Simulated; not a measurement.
# IrN6Ba2Ca, a composed functional: a self-consistent calculation at fixed positions

Program: an electronic-structure code (development build), plane waves with its own PAW datasets. The cell is a known structure type with other elements put in, at an estimated volume. It was generated, and needn't be a real material.

## Input

Lengths are in Å, energies in eV and positions fractional. Keys for the starting density, mixing and convergence are left out.

```yaml
crystal:
  lattice:
    - [0.0, 4.28275063, 4.28275063]
    - [4.28275063, 0.0, 4.28275063]
    - [4.28275063, 4.28275063, 0.0]
  atoms:
    - { symbol: Ir, position: [0.5, 0.5, 0.5] }
    - { symbol: "N", position: [0.7326, 0.2674, 0.2674] }
    - { symbol: "N", position: [0.2674, 0.7326, 0.2674] }
    - { symbol: "N", position: [0.2674, 0.7326, 0.7326] }
    - { symbol: "N", position: [0.7326, 0.2674, 0.7326] }
    - { symbol: "N", position: [0.2674, 0.2674, 0.7326] }
    - { symbol: "N", position: [0.7326, 0.7326, 0.2674] }
    - { symbol: Ba, position: [0.25, 0.25, 0.25] }
    - { symbol: Ba, position: [0.75, 0.75, 0.75] }
    - { symbol: Ca, position: [0.0, 0.0, 0.0] }
kpoints:
  mp_grid: { grid: [4, 4, 4], shift: [0.0, 0.0, 0.0] }
magnetization:
  spin_polarized: false
scf:
  occupations: { method: fermi_dirac }
  lower_state_search: "off"
hamiltonian:
  pseudopotentials: { kind: paw }
  xc: { exchange: b88, correlation: pbe }
basis:
  ecutwfc: 420
```

## Result

- Free energy: -28048.8395 eV per cell, -2804.8840 eV per atom (its zero depends on the PAW datasets)
- Energy extrapolated to zero smearing: -28048.6632 eV per cell
- Valence electrons: 77
- k-points at the start of the run: 8
- Spin: not polarised

Electrons near each atom are the smooth valence density's integral over a sphere (radii in Å: Ir 1.40, N 1.02, Ba 1.40, Ca 1.40). The spheres may overlap, only waves up to 11 Å⁻¹ are summed, and the values aren't ionic charges.

| Atom | Electrons |
|---|---|
| Ir 1 | 16.64 |
| N 2 | 4.66 |
| N 3 | 4.66 |
| N 4 | 4.66 |
| N 5 | 4.66 |
| N 6 | 4.66 |
| N 7 | 4.66 |
| Ba 8 | 7.36 |
| Ba 9 | 7.36 |
| Ca 10 | 8.95 |

Long-wave Fourier components of the smooth valence density, as its integral over the cell times exp(-iG·r), in electrons:

| h k l | d, Å | Re | Im |
|---|---|---|---|
| 0 0 1 | 4.945 | -8.48 | 0.00 |
| 0 1 0 | 4.945 | -8.48 | 0.00 |
| 1 0 0 | 4.945 | -8.48 | 0.00 |
| 1 1 1 | 4.945 | -8.48 | 0.00 |
| 0 1 1 | 4.283 | 17.2 | 0.00 |
| 1 0 1 | 4.283 | 17.2 | 0.00 |
| 1 1 0 | 4.283 | 17.2 | 0.00 |
| 0 1 -1 | 3.028 | 16.0 | 0.00 |
| 1 0 -1 | 3.028 | 16.0 | 0.00 |
| 1 1 2 | 3.028 | 16.0 | 0.00 |
| 1 2 1 | 3.028 | 16.0 | 0.00 |
| 1 -1 0 | 3.028 | 16.0 | 0.00 |
| 2 1 1 | 3.028 | 16.0 | 0.00 |
| 0 1 2 | 2.583 | -2.68 | 0.00 |

This state isn't known to be the ground state.
